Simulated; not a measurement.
# Er4Pt4, PBE +U: a self-consistent calculation at fixed positions

Program: an electronic-structure code (development build), plane waves with its own PAW datasets. The cell is a known structure type with other elements put in, then strained and with its atoms displaced. It was generated, and needn't be a real material.

## Input

Lengths are in Å, energies in eV and positions fractional. Keys for the starting density, mixing and convergence are left out.

```yaml
crystal:
  lattice:
    - [7.407429, 0.01503, -0.020111]
    - [0.008859, 4.372864, 0.004846]
    - [-0.015566, 0.006363, 5.6214]
  atoms:
    - { symbol: Er, position: [0.175532, 0.234641, 0.143061], spin: 3.0 }
    - { symbol: Er, position: [0.320218, 0.729097, 0.65004], spin: 3.0 }
    - { symbol: Er, position: [0.675357, 0.241811, 0.374726], spin: 3.0 }
    - { symbol: Er, position: [0.815971, 0.744415, 0.86244], spin: 3.0 }
    - { symbol: Pt, position: [0.044352, 0.252714, 0.629423], spin: 0.0 }
    - { symbol: Pt, position: [0.47606, 0.751144, 0.118548], spin: 0.0 }
    - { symbol: Pt, position: [0.539663, 0.260323, 0.882763], spin: 0.0 }
    - { symbol: Pt, position: [0.976891, 0.751825, 0.389754], spin: 0.0 }
kpoints:
  mp_grid: { grid: [3, 4, 3], shift: [0.5, 0.5, 0.5] }
magnetization:
  spin_polarized: true
scf:
  occupations: { method: fermi_dirac }
hamiltonian:
  pseudopotentials: { kind: paw }
  xc: pbe
  hubbard:
    projectors: all-electron-ortho-atomic
    sites: [{ species: Er, l: f, u_eff: 7.13 }]
basis:
  ecutwfc: 420
```

## Result

- Free energy: -98446.9637 eV per cell, -12305.8705 eV per atom (its zero depends on the PAW datasets)
- Energy extrapolated to zero smearing: -98446.8734 eV per cell
- Valence electrons: 160
- k-points at the start of the run: 18
- Spin: collinear
- Total spin moment of the cell: about 12.5 μB

Electrons near each atom are the smooth valence density's integral over a sphere (radii in Å: Er 1.40, Pt 1.40). The spheres may overlap, only waves up to 11 Å⁻¹ are summed, and the values aren't ionic charges. The spin moments are the program's own, from other spheres that don't overlap.

| Atom | Electrons | Spin moment, μB |
|---|---|---|
| Er 1 | 19.78 | 3.04 |
| Er 2 | 19.82 | 3.04 |
| Er 3 | 19.77 | 3.05 |
| Er 4 | 19.79 | 3.04 |
| Pt 5 | 17.12 | -0.01 |
| Pt 6 | 17.13 | -0.01 |
| Pt 7 | 17.14 | -0.01 |
| Pt 8 | 17.11 | -0.01 |

Long-wave Fourier components of the smooth valence density, as its integral over the cell times exp(-iG·r), in electrons:

| h k l | d, Å | Re | Im |
|---|---|---|---|
| 1 0 0 | 7.407 | -0.62 | -0.34 |
| 0 0 1 | 5.621 | -0.12 | 2.78 |
| 1 0 -1 | 4.490 | -21.1 | 1.16 |
| 1 0 1 | 4.466 | -21.4 | 1.04 |
| 0 1 0 | 4.373 | -1.21 | 0.00 |
| 1 1 0 | 3.772 | 1.11 | 0.39 |
| 1 -1 0 | 3.759 | 2.23 | 0.83 |
| 2 0 0 | 3.704 | 6.37 | -7.14 |
| 0 1 1 | 3.455 | -13.5 | -3.37 |
| 0 1 -1 | 3.448 | 15.0 | 5.98 |
| 1 1 -1 | 3.134 | -25.4 | -6.82 |
| 1 -1 -1 | 3.131 | 29.4 | 0.10 |
| 1 1 1 | 3.131 | -28.0 | -3.90 |
| 1 -1 1 | 3.118 | 26.0 | -0.55 |

This state isn't known to be the ground state. An open f shell has many self-consistent states, and a run often ends in a higher one.
